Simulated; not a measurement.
# F6CdPd, a composed functional: a self-consistent calculation at fixed positions

Program: an electronic-structure code (development build), plane waves with its own PAW datasets. The cell is strained, with displaced atoms. It was generated, and needn't be a real material.

## Input

Lengths are in Å, energies in eV and positions fractional. Keys for the starting density, mixing and convergence are left out.

```yaml
crystal:
  lattice:
    - [5.074699, -0.017832, 0.074011]
    - [-2.552793, 4.434677, -0.03854]
    - [-2.472614, 1.482496, 4.716891]
  atoms:
    - { symbol: F, position: [0.241227, 0.105262, 0.736278] }
    - { symbol: F, position: [0.895794, 0.421861, 0.740143] }
    - { symbol: F, position: [0.576596, 0.749383, 0.78944] }
    - { symbol: F, position: [0.7321, 0.936452, 0.252629] }
    - { symbol: F, position: [0.104931, 0.544868, 0.257523] }
    - { symbol: F, position: [0.43922, 0.243632, 0.249046] }
    - { symbol: Cd, position: [0.510402, 0.497428, 0.502613] }
    - { symbol: Pd, position: [0.036881, 0.014784, 0.013761] }
kpoints:
  mp_grid: { grid: [4, 4, 4], shift: [0.5, 0.5, 0.5] }
magnetization:
  spin_polarized: false
scf:
  occupations: { method: fermi_dirac, width: 0.0556 }
  lower_state_search: "off"
hamiltonian:
  pseudopotentials: { kind: paw }
  xc: { exchange: r2scan, correlation: pbe }
basis:
  ecutwfc: 500
```

## Result

- Free energy: -20106.2170 eV per cell, -2513.2771 eV per atom (its zero depends on the PAW datasets)
- Energy extrapolated to zero smearing: -20106.2162 eV per cell
- Valence electrons: 80
- k-points at the start of the run: 32
- Spin: not polarised

Electrons near each atom are the smooth valence density's integral over a sphere (radii in Å: F 0.96, Cd 1.40, Pd 1.40). The spheres may overlap, only waves up to 11 Å⁻¹ are summed, and the values aren't ionic charges.

| Atom | Electrons |
|---|---|
| F 1 | 6.73 |
| F 2 | 6.70 |
| F 3 | 6.64 |
| F 4 | 6.67 |
| F 5 | 6.68 |
| F 6 | 6.71 |
| Cd 7 | 19.18 |
| Pd 8 | 16.89 |

Long-wave Fourier components of the smooth valence density, as its integral over the cell times exp(-iG·r), in electrons:

| h k l | d, Å | Re | Im |
|---|---|---|---|
| 0 0 1 | 4.753 | -1.81 | -1.20 |
| 0 1 0 | 4.227 | -2.72 | -4.09 |
| 1 0 0 | 4.224 | -4.22 | -1.57 |
| 1 -1 -1 | 4.187 | -3.80 | -0.82 |
| 1 -1 0 | 3.797 | 27.0 | -0.85 |
| 0 1 1 | 3.759 | 26.7 | -1.10 |
| 1 0 -1 | 3.696 | 26.2 | -2.98 |
| 1 0 1 | 2.801 | 21.0 | -2.27 |
| 0 1 -1 | 2.777 | 24.6 | 2.44 |
| 1 -1 -2 | 2.739 | 27.6 | -2.35 |
| 1 -2 -1 | 2.558 | 12.4 | -1.91 |
| 1 1 0 | 2.543 | 6.83 | -3.87 |
| 2 -1 -1 | 2.537 | 2.50 | -4.52 |
| 1 -1 1 | 2.424 | 0.65 | 2.22 |

This state isn't known to be the ground state.
